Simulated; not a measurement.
# F2Pt, B3LYP: a self-consistent calculation at fixed positions

Program: an electronic-structure code (development build), plane waves with its own PAW datasets. The system is an isolated atom, molecule or cluster in a periodic box.

## Input

Lengths are in Å, energies in eV and positions fractional. Keys for the starting density, mixing and convergence are left out.

```yaml
crystal:
  lattice:
    - [11.09365, 0.0, 0.0]
    - [0.0, 11.016179, 0.0]
    - [0.0, 0.0, 10.922794]
  atoms:
    - { symbol: F, position: [0.422919661, 0.425893831, 0.53354959] }
    - { symbol: Pt, position: [0.484515146, 0.570942401, 0.57046497] }
    - { symbol: F, position: [0.577080339, 0.574106169, 0.42953503] }
kpoints:
  mp_grid: { grid: [1, 1, 1], shift: [0, 0, 0] }
magnetization:
  spin_polarized: false
scf:
  occupations: { method: fermi_dirac, width: 0.0287 }
hamiltonian:
  pseudopotentials: { kind: paw }
  xc: b3lyp
basis:
  ecutwfc: 420
```

## Result

- Free energy: -14153.3124 eV per cell, -4717.7708 eV per atom (its zero depends on the PAW datasets)
- Valence electrons: 32
- k-points at the start of the run: 1
- Spin: not polarised

Electrons near each atom are the smooth valence density's integral over a sphere (radii in Å: F 0.96, Pt 1.40). The spheres may overlap, only waves up to 11 Å⁻¹ are summed, and the values aren't ionic charges.

| Atom | Electrons |
|---|---|
| F 1 | 6.76 |
| Pt 2 | 17.21 |
| F 3 | 6.70 |

Long-wave Fourier components of the smooth valence density, as its integral over the cell times exp(-iG·r), in electrons:

| h k l | d, Å | Re | Im |
|---|---|---|---|
| 1 0 0 | 11.094 | -29.3 | -1.61 |
| 0 1 0 | 11.016 | -27.8 | 7.22 |
| 0 0 1 | 10.923 | -28.5 | 5.59 |
| 1 1 0 | 7.817 | 23.3 | -5.54 |
| 1 -1 0 | 7.817 | 27.7 | 8.26 |
| 1 0 1 | 7.783 | 28.7 | -3.82 |
| 1 0 -1 | 7.783 | 23.4 | 7.17 |
| 0 1 1 | 7.756 | 23.9 | -10.9 |
| 0 1 -1 | 7.756 | 25.8 | -1.20 |
| 1 1 1 | 6.357 | -21.9 | 9.75 |
| 1 1 -1 | 6.357 | -19.4 | -1.00 |
| 1 -1 1 | 6.357 | -28.1 | -3.04 |
| 1 -1 -1 | 6.357 | -21.3 | -11.4 |
| 2 0 0 | 5.547 | 22.2 | 2.86 |

This state isn't known to be the ground state.
